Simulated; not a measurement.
# Ru, BLYP: a self-consistent calculation at fixed positions

Program: an electronic-structure code (development build), plane waves with its own PAW datasets. The cell is a known structure type with other elements put in, at an estimated volume. It was generated, and needn't be a real material.

## Input

Lengths are in Å, energies in eV and positions fractional. Keys for the starting density, mixing and convergence are left out.

```yaml
crystal:
  lattice:
    - [0.0, 1.898199, 1.898199]
    - [1.898199, 0.0, 1.898199]
    - [1.898199, 1.898199, 0.0]
  atoms:
    - { symbol: Ru, position: [0.0, 0.0, 0.0] }
kpoints:
  mp_grid: { grid: [8, 8, 8], shift: [0.0, 0.0, 0.0] }
magnetization:
  spin_polarized: false
scf:
  occupations: { method: fermi_dirac }
  lower_state_search: "off"
hamiltonian:
  pseudopotentials: { kind: paw }
  xc: blyp
basis:
  ecutwfc: 420
```

## Result

- Free energy: -5892.3473 eV per cell, -5892.3473 eV per atom (its zero depends on the PAW datasets)
- Energy extrapolated to zero smearing: -5892.3328 eV per cell
- Valence electrons: 16
- k-points at the start of the run: 29
- Spin: not polarised

Electrons near each atom are the smooth valence density's integral over a sphere (radii in Å: Ru 1.40). The spheres may overlap, only waves up to 11 Å⁻¹ are summed, and the values aren't ionic charges.

| Atom | Electrons |
|---|---|
| Ru 1 | 15.42 |

Long-wave Fourier components of the smooth valence density, as its integral over the cell times exp(-iG·r), in electrons:

| h k l | d, Å | Re | Im |
|---|---|---|---|
| 0 1 0 | 2.192 | 6.65 | 0.00 |
| 1 0 0 | 2.192 | 6.65 | 0.00 |
| 0 0 1 | 2.192 | 6.65 | 0.00 |
| 1 1 1 | 2.192 | 6.65 | 0.00 |
| 1 1 0 | 1.898 | 5.25 | 0.00 |
| 0 1 1 | 1.898 | 5.25 | 0.00 |
| 1 0 1 | 1.898 | 5.25 | 0.00 |
| 1 -1 0 | 1.342 | 2.21 | 0.00 |
| 0 1 -1 | 1.342 | 2.21 | 0.00 |
| 1 0 -1 | 1.342 | 2.21 | 0.00 |
| 1 2 1 | 1.342 | 2.21 | 0.00 |
| 2 1 1 | 1.342 | 2.21 | 0.00 |
| 1 1 2 | 1.342 | 2.21 | 0.00 |
| 1 -1 1 | 1.145 | 1.11 | 0.00 |

This state isn't known to be the ground state.
